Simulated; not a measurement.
# OHCl, r2SCAN: a self-consistent calculation at fixed positions

Program: an electronic-structure code (development build), plane waves with its own PAW datasets. The system is an isolated atom, molecule or cluster in a periodic box.

## Input

Lengths are in Å, energies in eV and positions fractional. Keys for the starting density, mixing and convergence are left out.

```yaml
crystal:
  lattice:
    - [10.106803, 0.0, 0.0]
    - [0.0, 8.691582, 0.0]
    - [0.0, 0.0, 10.623943]
  atoms:
    - { symbol: O, position: [0.487162287, 0.493553707, 0.525201219] }
    - { symbol: H, position: [0.424443083, 0.496020722, 0.59621748] }
    - { symbol: Cl, position: [0.575556917, 0.506446293, 0.40378252] }
kpoints:
  mp_grid: { grid: [1, 1, 1], shift: [0.0, 0.0, 0.0] }
magnetization:
  spin_polarized: false
scf:
  occupations: { method: fermi_dirac, width: 0.0321 }
  lower_state_search: "off"
hamiltonian:
  pseudopotentials: { kind: paw }
  xc: r2scan
basis:
  ecutwfc: 500
```

## Result

- Free energy: -1664.1859 eV per cell, -554.7286 eV per atom (its zero depends on the PAW datasets)
- Energy extrapolated to zero smearing: -1664.1859 eV per cell
- Valence electrons: 14
- k-points at the start of the run: 1
- Spin: not polarised

Electrons near each atom are the smooth valence density's integral over a sphere (radii in Å: O 0.95, H 0.66, Cl 1.28). The spheres may overlap, only waves up to 11 Å⁻¹ are summed, and the values aren't ionic charges.

| Atom | Electrons |
|---|---|
| O 1 | 6.01 |
| H 2 | 0.90 |
| Cl 3 | 6.63 |

Long-wave Fourier components of the smooth valence density, as its integral over the cell times exp(-iG·r), in electrons:

| h k l | d, Å | Re | Im |
|---|---|---|---|
| 0 0 1 | 10.624 | -12.0 | -2.41 |
| 1 0 0 | 10.107 | -12.5 | 2.21 |
| 0 1 0 | 8.692 | -13.0 | -0.01 |
| 1 0 1 | 7.323 | 12.6 | 0.25 |
| 1 0 -1 | 7.323 | 9.06 | -3.51 |
| 0 1 1 | 6.727 | 11.4 | 2.19 |
| 0 1 -1 | 6.727 | 11.1 | -2.08 |
| 1 1 0 | 6.590 | 11.5 | -1.93 |
| 1 -1 0 | 6.590 | 11.8 | -2.01 |
| 1 1 1 | 5.600 | -11.8 | -0.22 |
| 1 1 -1 | 5.600 | -8.25 | 2.98 |
| 1 -1 1 | 5.600 | -11.7 | -0.17 |
| 1 -1 -1 | 5.600 | -8.80 | 3.24 |
| 0 0 2 | 5.312 | 7.56 | 2.86 |

This state isn't known to be the ground state.
